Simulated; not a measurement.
# O4ClBi2Dy, r2SCAN: a self-consistent calculation at fixed positions

Program: an electronic-structure code (development build), plane waves with its own PAW datasets. The cell is strained, with displaced atoms. It was generated, and needn't be a real material.

## Input

Lengths are in Å, energies in eV and positions fractional. Keys for the starting density, mixing and convergence are left out.

```yaml
crystal:
  lattice:
    - [3.811106, 0.043452, -0.021525]
    - [0.043452, 3.933887, -0.120954]
    - [-0.04965, -0.278996, 8.959616]
  atoms:
    - { symbol: O, position: [0.490821, 0.00933, 0.813966] }
    - { symbol: O, position: [0.018532, 0.532826, 0.86303] }
    - { symbol: O, position: [0.563767, 0.96596, 0.168464] }
    - { symbol: O, position: [0.910023, 0.515789, 0.154111] }
    - { symbol: Cl, position: [0.067369, 0.941509, 0.49218] }
    - { symbol: Bi, position: [0.445353, 0.504926, 0.767667] }
    - { symbol: Bi, position: [0.481625, 0.523946, 0.303274] }
    - { symbol: Dy, position: [0.038233, 0.991663, 0.033677] }
kpoints:
  mp_grid: { grid: [5, 5, 2], shift: [0.5, 0.5, 0.5] }
magnetization:
  spin_polarized: false
scf:
  occupations: { method: fermi_dirac }
  lower_state_search: standard
hamiltonian:
  pseudopotentials: { kind: paw }
  xc: r2scan
basis:
  ecutwfc: 500
```

## Result

- Free energy: -38796.2199 eV per cell, -4849.5275 eV per atom (its zero depends on the PAW datasets)
- Energy extrapolated to zero smearing: -38796.0923 eV per cell
- Valence electrons: 81
- k-points at the start of the run: 25
- Spin: not polarised

Electrons near each atom are the smooth valence density's integral over a sphere (radii in Å: O 0.95, Cl 1.28, Bi 1.40, Dy 1.40). The spheres may overlap, only waves up to 11 Å⁻¹ are summed, and the values aren't ionic charges.

| Atom | Electrons |
|---|---|
| O 1 | 5.82 |
| O 2 | 5.89 |
| O 3 | 5.74 |
| O 4 | 5.74 |
| Cl 5 | 6.22 |
| Bi 6 | 13.42 |
| Bi 7 | 12.68 |
| Dy 8 | 17.92 |

Long-wave Fourier components of the smooth valence density, as its integral over the cell times exp(-iG·r), in electrons:

| h k l | d, Å | Re | Im |
|---|---|---|---|
| 0 0 1 | 8.947 | 21.0 | -3.58 |
| 0 0 2 | 4.473 | -8.70 | 2.56 |
| 0 1 0 | 3.928 | -0.34 | 6.58 |
| 1 0 0 | 3.810 | -0.71 | -5.85 |
| 0 1 -1 | 3.681 | 8.13 | 3.13 |
| 1 0 -1 | 3.518 | 7.14 | 3.91 |
| 0 1 1 | 3.517 | 12.0 | -2.88 |
| 1 0 1 | 3.493 | 18.6 | -2.90 |
| 0 1 -2 | 3.046 | 25.8 | 12.3 |
| 0 0 3 | 2.982 | -6.24 | -11.4 |
| 1 0 -2 | 2.915 | 25.7 | 7.15 |
| 1 0 2 | 2.886 | 34.4 | -11.9 |
| 0 1 2 | 2.865 | 24.0 | -11.4 |
| 1 1 0 | 2.765 | 12.3 | -0.15 |

This state isn't known to be the ground state.
